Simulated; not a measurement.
# Mo2O8Br2Fe2, PBE: a self-consistent calculation at fixed positions

Program: an electronic-structure code (development build), plane waves with its own PAW datasets. The cell is a known structure type with other elements put in, then strained and with its atoms displaced. It was generated, and needn't be a real material.

## Input

Lengths are in Å, energies in eV and positions fractional. Keys for the starting density, mixing and convergence are left out.

```yaml
crystal:
  lattice:
    - [6.810154, 0.001032, -0.075902]
    - [0.001032, 6.737942, -0.0575]
    - [-0.057778, -0.04377, 5.13097]
  atoms:
    - { symbol: Mo, position: [0.753872, 0.262183, 0.994445] }
    - { symbol: Mo, position: [0.242963, 0.759465, 0.991176] }
    - { symbol: O, position: [0.248359, 0.951584, 0.209062] }
    - { symbol: O, position: [0.54241, 0.237261, 0.200983] }
    - { symbol: O, position: [0.251674, 0.534533, 0.215182] }
    - { symbol: O, position: [0.964485, 0.267121, 0.231944] }
    - { symbol: O, position: [0.738165, 0.045778, 0.801806] }
    - { symbol: O, position: [0.044337, 0.741967, 0.801372] }
    - { symbol: O, position: [0.761115, 0.463331, 0.791346] }
    - { symbol: O, position: [0.469771, 0.756778, 0.791145] }
    - { symbol: Br, position: [0.250442, 0.264633, 0.707042] }
    - { symbol: Br, position: [0.753881, 0.742635, 0.313643] }
    - { symbol: Fe, position: [0.280188, 0.24908, 0.238829] }
    - { symbol: Fe, position: [0.752931, 0.753787, 0.702892] }
kpoints:
  mp_grid: { grid: [3, 3, 4], shift: [0.0, 0.5, 0.5] }
magnetization:
  spin_polarized: false
scf:
  occupations: { method: cold, width: 0.1044 }
  lower_state_search: "off"
hamiltonian:
  pseudopotentials: { kind: paw }
  xc: pbe
basis:
  ecutwfc: 420
```

## Result

- Free energy: -28975.1365 eV per cell, -2069.6526 eV per atom (its zero depends on the PAW datasets)
- Energy extrapolated to zero smearing: -28975.1355 eV per cell
- Valence electrons: 122
- k-points at the start of the run: 18
- Spin: not polarised

Electrons near each atom are the smooth valence density's integral over a sphere (radii in Å: Mo 1.40, O 0.95, Br 1.40, Fe 1.40). The spheres may overlap, only waves up to 11 Å⁻¹ are summed, and the values aren't ionic charges.

| Atom | Electrons |
|---|---|
| Mo 1 | 14.20 |
| Mo 2 | 14.42 |
| O 3 | 5.79 |
| O 4 | 5.73 |
| O 5 | 5.60 |
| O 6 | 5.60 |
| O 7 | 5.72 |
| O 8 | 5.85 |
| O 9 | 5.76 |
| O 10 | 5.62 |
| Br 11 | 6.05 |
| Br 12 | 6.36 |
| Fe 13 | 16.05 |
| Fe 14 | 16.17 |

Long-wave Fourier components of the smooth valence density, as its integral over the cell times exp(-iG·r), in electrons:

| h k l | d, Å | Re | Im |
|---|---|---|---|
| 1 0 0 | 6.809 | -1.65 | 0.29 |
| 0 1 0 | 6.737 | -1.03 | -0.01 |
| 0 0 1 | 5.129 | 26.0 | 0.32 |
| 1 1 0 | 4.789 | -7.30 | 2.11 |
| 1 -1 0 | 4.789 | 3.06 | -3.77 |
| 1 0 -1 | 4.142 | 31.5 | -6.93 |
| 0 1 -1 | 4.115 | 32.5 | -4.76 |
| 1 0 1 | 4.054 | -32.0 | -2.80 |
| 0 1 1 | 4.048 | -31.5 | -4.40 |
| 1 1 -1 | 3.550 | 22.9 | -0.15 |
| 1 -1 -1 | 3.507 | -22.7 | -1.55 |
| 1 -1 1 | 3.494 | -27.7 | -3.44 |
| 1 1 1 | 3.453 | 25.5 | 0.66 |
| 2 0 0 | 3.404 | -48.8 | 3.63 |

This state isn't known to be the ground state.
